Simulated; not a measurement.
# Ba4Pd2O6, PBE: a self-consistent calculation at fixed positions

Program: an electronic-structure code (development build), plane waves with its own PAW datasets. The cell is strained, with displaced atoms. It was generated, and needn't be a real material.

## Input

Lengths are in Å, energies in eV and positions fractional. Keys for the starting density, mixing and convergence are left out.

```yaml
crystal:
  lattice:
    - [-0.290689, 0.06563, 7.550259]
    - [0.027174, -4.063434, -0.0349]
    - [6.747793, 1.970903, -2.122731]
  atoms:
    - { symbol: Ba, position: [0.15572, 0.431135, 0.734758] }
    - { symbol: Ba, position: [0.687415, 0.344823, 0.664427] }
    - { symbol: Ba, position: [0.331421, 0.712046, 0.294327] }
    - { symbol: Ba, position: [0.829386, 0.64558, 0.32095] }
    - { symbol: Pd, position: [0.959238, 0.982445, 0.007224] }
    - { symbol: Pd, position: [0.51546, 0.956141, 0.966963] }
    - { symbol: O, position: [0.982755, 0.518691, 0.993676] }
    - { symbol: O, position: [0.493491, 0.459481, 0.004211] }
    - { symbol: O, position: [0.045724, 0.125155, 0.310513] }
    - { symbol: O, position: [0.556767, 0.167595, 0.313171] }
    - { symbol: O, position: [0.45422, 0.836084, 0.682015] }
    - { symbol: O, position: [0.89607, 0.808374, 0.68903] }
kpoints:
  mp_grid: { grid: [3, 5, 3], shift: [0.5, 0.0, 0.5] }
magnetization:
  spin_polarized: false
scf:
  occupations: { method: fermi_dirac }
  lower_state_search: "off"
hamiltonian:
  pseudopotentials: { kind: paw }
  xc: pbe
basis:
  ecutwfc: 420
```

## Result

- Free energy: -41154.8212 eV per cell, -3429.5684 eV per atom (its zero depends on the PAW datasets)
- Energy extrapolated to zero smearing: -41154.8031 eV per cell
- Valence electrons: 112
- k-points at the start of the run: 23
- Spin: not polarised

Electrons near each atom are the smooth valence density's integral over a sphere (radii in Å: Ba 1.40, Pd 1.40, O 0.95). The spheres may overlap, only waves up to 11 Å⁻¹ are summed, and the values aren't ionic charges.

| Atom | Electrons |
|---|---|
| Ba 1 | 7.46 |
| Ba 2 | 7.60 |
| Ba 3 | 7.47 |
| Ba 4 | 7.49 |
| Pd 5 | 17.61 |
| Pd 6 | 17.52 |
| O 7 | 5.71 |
| O 8 | 5.62 |
| O 9 | 5.62 |
| O 10 | 5.63 |
| O 11 | 5.64 |
| O 12 | 5.69 |

Long-wave Fourier components of the smooth valence density, as its integral over the cell times exp(-iG·r), in electrons:

| h k l | d, Å | Re | Im |
|---|---|---|---|
| 1 0 0 | 7.110 | -0.09 | 9.32 |
| 0 0 1 | 6.674 | 24.6 | 2.51 |
| 1 0 -1 | 5.978 | 2.75 | 3.78 |
| 1 0 1 | 4.208 | -0.75 | -1.03 |
| 0 1 0 | 3.900 | 15.5 | 8.24 |
| 0 1 -1 | 3.873 | 18.4 | 5.89 |
| 2 0 -1 | 3.699 | 29.5 | 4.28 |
| 1 -1 0 | 3.591 | -2.91 | 4.03 |
| 2 0 0 | 3.555 | 37.3 | 7.13 |
| 1 1 -1 | 3.532 | 0.87 | 12.2 |
| 1 0 -2 | 3.512 | -2.86 | 9.01 |
| 0 0 2 | 3.337 | 7.56 | 4.79 |
| 1 -1 1 | 3.284 | -1.82 | 1.95 |
| 1 1 0 | 3.270 | -1.44 | 3.74 |

This state isn't known to be the ground state.
